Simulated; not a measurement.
# Na2F2, r2SCAN: a self-consistent calculation at fixed positions

Program: an electronic-structure code (development build), plane waves with its own PAW datasets. The cell is strained, with displaced atoms. It was generated, and needn't be a real material.

## Input

Lengths are in Å, energies in eV and positions fractional. Keys for the starting density, mixing and convergence are left out.

```yaml
crystal:
  lattice:
    - [-2.25821, 4.505744, 2.232762]
    - [2.28181, -0.003035, 2.262432]
    - [2.270435, 2.254815, 0.00834]
  atoms:
    - { symbol: Na, position: [0.003795, 0.948241, 0.011112] }
    - { symbol: Na, position: [0.494209, 0.469956, 0.032881] }
    - { symbol: F, position: [0.244263, 0.736751, 0.506019] }
    - { symbol: F, position: [0.764983, 0.223981, 0.482115] }
kpoints:
  mp_grid: { grid: [4, 7, 7], shift: [0.0, 0.5, 0.0] }
magnetization:
  spin_polarized: false
scf:
  occupations: { method: fermi_dirac }
  lower_state_search: "off"
hamiltonian:
  pseudopotentials: { kind: paw }
  xc: r2scan
basis:
  ecutwfc: 500
```

## Result

- Free energy: -4602.6602 eV per cell, -1150.6650 eV per atom (its zero depends on the PAW datasets)
- Energy extrapolated to zero smearing: -4602.6602 eV per cell
- Valence electrons: 32
- k-points at the start of the run: 99
- Spin: not polarised

Electrons near each atom are the smooth valence density's integral over a sphere (radii in Å: Na 1.40, F 0.96). The spheres may overlap, only waves up to 11 Å⁻¹ are summed, and the values aren't ionic charges.

| Atom | Electrons |
|---|---|
| Na 1 | 8.63 |
| Na 2 | 8.50 |
| F 3 | 6.77 |
| F 4 | 6.76 |

Long-wave Fourier components of the smooth valence density, as its integral over the cell times exp(-iG·r), in electrons:

| h k l | d, Å | Re | Im |
|---|---|---|---|
| 1 0 0 | 5.193 | 0.89 | -0.49 |
| 0 1 1 | 2.741 | -1.41 | 1.54 |
| 0 1 0 | 2.727 | 0.20 | 0.90 |
| 1 0 1 | 2.720 | 0.17 | 0.49 |
| 1 -1 0 | 2.619 | 2.04 | -1.56 |
| 1 1 1 | 2.614 | 2.25 | 0.21 |
| 0 0 1 | 2.602 | 2.22 | -2.11 |
| 2 0 0 | 2.596 | 2.41 | 0.75 |
| 1 -1 -1 | 2.270 | 20.3 | -2.99 |
| 2 0 1 | 2.255 | 20.6 | -1.64 |
| 1 1 0 | 2.251 | 20.2 | 3.87 |
| 2 -1 0 | 2.080 | -1.73 | -1.11 |
| 2 1 1 | 2.069 | -0.23 | 0.82 |
| 1 0 -1 | 2.065 | -1.00 | -0.99 |

This state isn't known to be the ground state.
